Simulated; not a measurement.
# O6Ba2B2Ca, a composed functional: a self-consistent calculation at fixed positions

Program: an electronic-structure code (development build), plane waves with its own PAW datasets. The cell matches entry 1510656 of the Crystallography Open Database, at 1.000 times its volume per atom.

## Input

Lengths are in Å, energies in eV and positions fractional. Keys for the starting density, mixing and convergence are left out.

```yaml
crystal:
  lattice:
    - [0.0, 5.431414, 0.0]
    - [4.817481, -2.715707, 0.0]
    - [-1.562702, 2.715707, -5.781017]
  atoms:
    - { symbol: O, position: [0.278, 0.378, 0.822] }
    - { symbol: O, position: [0.722, 0.622, 0.178] }
    - { symbol: Ba, position: [0.21117, 0.73919, 0.31685] }
    - { symbol: Ba, position: [0.78883, 0.26081, 0.68315] }
    - { symbol: O, position: [0.297, 0.7617, 0.7257] }
    - { symbol: O, position: [0.261, 0.2383, 0.2743] }
    - { symbol: O, position: [0.703, 0.2383, 0.2743] }
    - { symbol: O, position: [0.739, 0.7617, 0.7257] }
    - { symbol: B, position: [0.437, 0.626, 0.752] }
    - { symbol: B, position: [0.563, 0.374, 0.248] }
    - { symbol: Ca, position: [0.0, 0.0, 0.0] }
kpoints:
  mp_grid: { grid: [4, 4, 3], shift: [0.5, 0.0, 0.5] }
magnetization:
  spin_polarized: false
scf:
  occupations: { method: gaussian, width: 0.0499 }
  lower_state_search: "off"
hamiltonian:
  pseudopotentials: { kind: paw }
  xc: { exchange: { rpw86: 0.66, rpbe: 0.34 }, correlation: pbe }
basis:
  ecutwfc: 420
```

## Result

- Free energy: -17573.9177 eV per cell, -1597.6289 eV per atom (its zero depends on the PAW datasets)
- Energy extrapolated to zero smearing: -17573.9177 eV per cell
- Valence electrons: 72
- k-points at the start of the run: 24
- Spin: not polarised

Electrons near each atom are the smooth valence density's integral over a sphere (radii in Å: O 0.95, Ba 1.40, B 1.15, Ca 1.40). The spheres may overlap, only waves up to 11 Å⁻¹ are summed, and the values aren't ionic charges.

| Atom | Electrons |
|---|---|
| O 1 | 5.87 |
| O 2 | 5.87 |
| Ba 3 | 7.39 |
| Ba 4 | 7.39 |
| O 5 | 5.87 |
| O 6 | 5.87 |
| O 7 | 5.87 |
| O 8 | 5.87 |
| B 9 | 5.28 |
| B 10 | 5.28 |
| Ca 11 | 8.68 |

Long-wave Fourier components of the smooth valence density, as its integral over the cell times exp(-iG·r), in electrons:

| h k l | d, Å | Re | Im |
|---|---|---|---|
| 0 0 1 | 5.781 | 3.92 | 0.00 |
| 0 1 0 | 4.651 | -2.38 | 0.00 |
| 1 0 0 | 4.560 | 1.02 | 0.00 |
| 1 -1 1 | 4.560 | 1.02 | 0.00 |
| 0 1 -1 | 4.198 | 10.6 | 0.00 |
| 1 -1 0 | 4.160 | 6.41 | 0.00 |
| 1 0 1 | 4.160 | 6.41 | 0.00 |
| 0 1 1 | 3.235 | -4.70 | 0.00 |
| 1 0 -1 | 3.191 | 2.82 | 0.00 |
| 1 -1 2 | 3.191 | 2.82 | 0.00 |
| 0 0 2 | 2.890 | -23.7 | 0.00 |
| 0 1 -2 | 2.805 | 4.27 | 0.00 |
| 1 0 2 | 2.802 | 21.6 | 0.00 |
| 1 -1 -1 | 2.802 | 21.6 | 0.00 |

This state isn't known to be the ground state.
